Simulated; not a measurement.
# TbLiK2F6, r2SCAN +U: a self-consistent calculation at fixed positions

Program: an electronic-structure code (development build), plane waves with its own PAW datasets. The cell is a known structure type with other elements put in, at an estimated volume. It was generated, and needn't be a real material.

## Input

Lengths are in Å, energies in eV and positions fractional. Keys for the starting density, mixing and convergence are left out.

```yaml
crystal:
  lattice:
    - [0.0, 4.26002859, 4.26002859]
    - [4.26002859, 0.0, 4.26002859]
    - [4.26002859, 4.26002859, 0.0]
  atoms:
    - { symbol: Tb, position: [0.0, 0.0, 0.0], spin: 6.0 }
    - { symbol: Li, position: [0.5, 0.5, 0.5] }
    - { symbol: K, position: [0.25, 0.25, 0.25] }
    - { symbol: K, position: [0.75, 0.75, 0.75] }
    - { symbol: F, position: [0.740608714, 0.259391286, 0.259391286] }
    - { symbol: F, position: [0.259391286, 0.740608714, 0.740608714] }
    - { symbol: F, position: [0.259391286, 0.740608714, 0.259391286] }
    - { symbol: F, position: [0.740608714, 0.259391286, 0.740608714] }
    - { symbol: F, position: [0.259391286, 0.259391286, 0.740608714] }
    - { symbol: F, position: [0.740608714, 0.740608714, 0.259391286] }
kpoints:
  mp_grid: { grid: [4, 4, 4], shift: [0.0, 0.0, 0.0] }
magnetization:
  spin_polarized: true
scf:
  occupations: { method: fermi_dirac }
hamiltonian:
  pseudopotentials: { kind: paw }
  xc: r2scan
  hubbard:
    projectors: all-electron-ortho-atomic
    sites: [{ species: Tb, l: f, u_eff: 4.38 }]
basis:
  ecutwfc: 500
```

## Result

- Free energy: -18123.4998 eV per cell, -1812.3500 eV per atom (its zero depends on the PAW datasets)
- Energy extrapolated to zero smearing: -18123.4998 eV per cell
- Valence electrons: 82
- k-points at the start of the run: 8
- Spin: collinear
- Total spin moment of the cell: about 6.0 μB

Electrons near each atom are the smooth valence density's integral over a sphere (radii in Å: Tb 1.40, Li 1.40, K 1.40, F 0.96). The spheres may overlap, only waves up to 11 Å⁻¹ are summed, and the values aren't ionic charges. The spin moments are the program's own, from other spheres that don't overlap.

| Atom | Electrons | Spin moment, μB |
|---|---|---|
| Tb 1 | 16.82 | 5.90 |
| Li 2 | 3.27 | 0.00 |
| K 3 | 7.80 | 0.00 |
| K 4 | 7.80 | 0.00 |
| F 5 | 6.74 | 0.00 |
| F 6 | 6.74 | 0.00 |
| F 7 | 6.74 | 0.00 |
| F 8 | 6.74 | 0.00 |
| F 9 | 6.74 | 0.00 |
| F 10 | 6.74 | 0.00 |

Eigenvalues of the Hubbard occupation matrices (spin up; spin down):

- Tb 1 4f: 1.00 1.00 1.00 1.00 1.00 1.00 1.00; 0.01 0.01 0.01 0.02 0.02 0.02 1.00

Long-wave Fourier components of the smooth valence density, as its integral over the cell times exp(-iG·r), in electrons:

| h k l | d, Å | Re | Im |
|---|---|---|---|
| 0 0 1 | 4.919 | 10.4 | 0.00 |
| 0 1 0 | 4.919 | 10.4 | 0.00 |
| 1 0 0 | 4.919 | 10.4 | 0.00 |
| 1 1 1 | 4.919 | 10.4 | 0.00 |
| 0 1 1 | 4.260 | 16.3 | 0.00 |
| 1 0 1 | 4.260 | 16.3 | 0.00 |
| 1 1 0 | 4.260 | 16.3 | 0.00 |
| 0 1 -1 | 3.012 | 12.5 | 0.00 |
| 1 0 -1 | 3.012 | 12.5 | 0.00 |
| 1 1 2 | 3.012 | 12.5 | 0.00 |
| 1 2 1 | 3.012 | 12.5 | 0.00 |
| 1 -1 0 | 3.012 | 12.5 | 0.00 |
| 2 1 1 | 3.012 | 12.5 | 0.00 |
| 0 1 2 | 2.569 | 9.03 | 0.00 |

This state isn't known to be the ground state. An open f shell has many self-consistent states, and a run often ends in a higher one.
